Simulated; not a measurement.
# BaTiO3, a composed functional: a self-consistent calculation at fixed positions

Program: an electronic-structure code (development build), plane waves with its own PAW datasets. The cell matches entry 1507757 of the Crystallography Open Database, at 1.007 times its volume per atom.

## Input

Lengths are in Å, energies in eV and positions fractional. Keys for the starting density, mixing and convergence are left out.

```yaml
crystal:
  lattice:
    - [4.0170454, 0.0, 0.0]
    - [0.0, 4.0170454, 0.0]
    - [0.0, 0.0, 4.0170454]
  atoms:
    - { symbol: Ba, position: [0.5, 0.5, 0.5] }
    - { symbol: Ti, position: [0.0, 0.0, 0.0], spin: 1.0 }
    - { symbol: O, position: [0.5, 0.0, 0.0] }
    - { symbol: O, position: [0.0, 0.5, 0.0] }
    - { symbol: O, position: [0.0, 0.0, 0.5] }
kpoints:
  mp_grid: { grid: [3, 3, 3], shift: [0, 0, 0] }
magnetization:
  spin_polarized: true
scf:
  occupations: { method: fermi_dirac, width: 0.039 }
hamiltonian:
  pseudopotentials: { kind: paw }
  xc: { exchange: pbesol, correlation: pbesol, exx: { coeff: 0.155 } }
basis:
  ecutwfc: 420
```

## Result

The hybrid ran on the mesh above. Its free energy and density were then corrected to a 5×5×5 mesh, by adding the change that a PBEsol run showed between the two meshes.

- Free energy: -10052.7593 eV per cell, -2010.5519 eV per atom (its zero depends on the PAW datasets)
- Valence electrons: 40
- k-points at the start of the run: 4
- Spin: collinear, with every site's spin moment under 0.01 μB

Electrons near each atom are the smooth valence density's integral over a sphere (radii in Å: Ba 1.40, Ti 1.40, O 0.95). The spheres may overlap, only waves up to 11 Å⁻¹ are summed, and the values aren't ionic charges.

| Atom | Electrons |
|---|---|
| Ba 1 | 7.43 |
| Ti 2 | 11.57 |
| O 3 | 5.70 |
| O 4 | 5.70 |
| O 5 | 5.70 |

Long-wave Fourier components of the smooth valence density, as its integral over the cell times exp(-iG·r), in electrons:

| h k l | d, Å | Re | Im |
|---|---|---|---|
| 0 0 1 | 4.017 | 8.48 | 0.00 |
| 0 1 0 | 4.017 | 8.48 | 0.00 |
| 1 0 0 | 4.017 | 8.48 | 0.00 |
| 0 1 1 | 2.841 | 5.49 | 0.00 |
| 0 1 -1 | 2.841 | 5.49 | 0.00 |
| 1 0 1 | 2.841 | 5.49 | 0.00 |
| 1 0 -1 | 2.841 | 5.49 | 0.00 |
| 1 1 0 | 2.841 | 5.49 | 0.00 |
| 1 -1 0 | 2.841 | 5.49 | 0.00 |
| 1 1 1 | 2.319 | -7.11 | 0.00 |
| 1 1 -1 | 2.319 | -7.11 | 0.00 |
| 1 -1 1 | 2.319 | -7.11 | 0.00 |
| 1 -1 -1 | 2.319 | -7.11 | 0.00 |
| 0 0 2 | 2.009 | 14.8 | 0.00 |

This state isn't known to be the ground state.
